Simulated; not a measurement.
# Nb5Fe3N3, r2SCAN: a self-consistent calculation at fixed positions

Program: an electronic-structure code (development build), plane waves with its own PAW datasets. The cell is a stack of two films. It was generated, and needn't be a real material.

## Input

Lengths are in Å, energies in eV and positions fractional. Keys for the starting density, mixing and convergence are left out.

```yaml
crystal:
  lattice:
    - [3.018415, -0.038305, 0.018165]
    - [1.476035, 2.645379, -0.014287]
    - [0.121581, -0.180612, 20.456434]
  atoms:
    - { symbol: Nb, position: [0.45566, 0.662524, 0.063258] }
    - { symbol: Nb, position: [0.74241, 0.023969, 0.164349] }
    - { symbol: Nb, position: [0.041395, 0.452721, 0.296695] }
    - { symbol: Nb, position: [0.430402, 0.657764, 0.405018] }
    - { symbol: Nb, position: [0.81444, 0.954816, 0.536274] }
    - { symbol: Fe, position: [0.079236, 0.668943, 0.648924] }
    - { symbol: Fe, position: [0.406764, 0.974976, 0.77906] }
    - { symbol: Fe, position: [0.781302, 0.308181, 0.89984] }
    - { symbol: "N", position: [0.436996, 0.909898, 0.687308] }
    - { symbol: "N", position: [0.76099, 0.310672, 0.80414] }
    - { symbol: "N", position: [0.090068, 0.657731, 0.92608] }
kpoints:
  mp_grid: { grid: [7, 7, 1], shift: [0.0, 0.5, 0.5] }
magnetization:
  spin_polarized: false
scf:
  occupations: { method: fermi_dirac, width: 0.0346 }
  lower_state_search: "off"
hamiltonian:
  pseudopotentials: { kind: paw }
  xc: r2scan
basis:
  ecutwfc: 500
```

## Result

- Free energy: -37425.8204 eV per cell, -3402.3473 eV per atom (its zero depends on the PAW datasets)
- Energy extrapolated to zero smearing: -37425.7979 eV per cell
- Valence electrons: 128
- k-points at the start of the run: 25
- Spin: not polarised

Electrons near each atom are the smooth valence density's integral over a sphere (radii in Å: Nb 1.40, Fe 1.40, N 1.02). The spheres may overlap, only waves up to 11 Å⁻¹ are summed, and the values aren't ionic charges.

| Atom | Electrons |
|---|---|
| Nb 1 | 11.41 |
| Nb 2 | 11.44 |
| Nb 3 | 11.34 |
| Nb 4 | 11.34 |
| Nb 5 | 11.21 |
| Fe 6 | 16.47 |
| Fe 7 | 16.95 |
| Fe 8 | 16.80 |
| N 9 | 5.00 |
| N 10 | 5.08 |
| N 11 | 4.94 |

Long-wave Fourier components of the smooth valence density, as its integral over the cell times exp(-iG·r), in electrons:

| h k l | d, Å | Re | Im |
|---|---|---|---|
| 0 0 1 | 20.453 | 2.08 | 16.7 |
| 0 0 2 | 10.226 | -10.5 | 2.22 |
| 0 0 3 | 6.818 | -1.89 | -1.02 |
| 0 0 4 | 5.113 | -16.0 | -1.03 |
| 0 0 5 | 4.091 | -8.47 | 1.47 |
| 0 0 6 | 3.409 | -6.98 | 5.43 |
| 0 0 7 | 2.922 | -22.5 | -4.19 |
| 0 1 0 | 2.664 | 0.79 | 11.3 |
| 1 0 0 | 2.654 | -0.65 | 5.27 |
| 0 1 -1 | 2.647 | -0.60 | -22.5 |
| 1 0 1 | 2.639 | -3.79 | 8.49 |
| 0 1 1 | 2.635 | -3.20 | -4.46 |
| 1 0 -1 | 2.626 | -9.78 | 9.67 |
| 1 1 0 | 2.598 | 6.60 | 1.31 |

This state isn't known to be the ground state.
